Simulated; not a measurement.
# Ir2Ni2, PBEsol: a self-consistent calculation at fixed positions

Program: an electronic-structure code (development build), plane waves with its own PAW datasets. The cell is a known structure type with other elements put in, then strained and with its atoms displaced. It was generated, and needn't be a real material.

## Input

Lengths are in Å, energies in eV and positions fractional. Keys for the starting density, mixing and convergence are left out.

```yaml
crystal:
  lattice:
    - [3.967413, -0.033785, -0.091386]
    - [-0.033785, 3.846505, -0.01472]
    - [-0.086361, -0.013911, 3.566094]
  atoms:
    - { symbol: Ir, position: [0.97514, 0.509224, 0.466746] }
    - { symbol: Ir, position: [0.520821, 0.021432, 0.491344] }
    - { symbol: Ni, position: [0.016661, 0.976296, 0.027055] }
    - { symbol: Ni, position: [0.424882, 0.501651, 0.011945] }
kpoints:
  mp_grid: { grid: [5, 5, 5], shift: [0.0, 0.5, 0.5] }
magnetization:
  spin_polarized: false
scf:
  occupations: { method: cold, width: 0.0587 }
  lower_state_search: "off"
hamiltonian:
  pseudopotentials: { kind: paw }
  xc: pbesol
basis:
  ecutwfc: 420
```

## Result

- Free energy: -35206.8777 eV per cell, -8801.7194 eV per atom (its zero depends on the PAW datasets)
- Energy extrapolated to zero smearing: -35206.8774 eV per cell
- Valence electrons: 70
- k-points at the start of the run: 63
- Spin: not polarised

Electrons near each atom are the smooth valence density's integral over a sphere (radii in Å: Ir 1.40, Ni 1.38). The spheres may overlap, only waves up to 11 Å⁻¹ are summed, and the values aren't ionic charges.

| Atom | Electrons |
|---|---|
| Ir 1 | 16.06 |
| Ir 2 | 15.97 |
| Ni 3 | 17.94 |
| Ni 4 | 17.91 |

Long-wave Fourier components of the smooth valence density, as its integral over the cell times exp(-iG·r), in electrons:

| h k l | d, Å | Re | Im |
|---|---|---|---|
| 1 0 0 | 3.964 | 1.53 | -4.95 |
| 0 1 0 | 3.846 | -0.25 | 1.46 |
| 0 0 1 | 3.563 | 6.33 | -6.59 |
| 1 -1 0 | 2.785 | 6.13 | 0.80 |
| 1 1 0 | 2.736 | 6.93 | 7.85 |
| 1 0 -1 | 2.714 | 1.72 | -7.04 |
| 0 1 -1 | 2.625 | -0.77 | 2.51 |
| 0 1 1 | 2.603 | -0.02 | 2.76 |
| 1 0 1 | 2.590 | 1.03 | -11.9 |
| 1 -1 -1 | 2.224 | 34.4 | 4.74 |
| 1 1 -1 | 2.212 | 33.7 | 5.33 |
| 1 -1 1 | 2.166 | 32.6 | 2.86 |
| 1 1 1 | 2.131 | 33.2 | 3.34 |
| 2 0 0 | 1.982 | 26.8 | 6.50 |

This state isn't known to be the ground state.
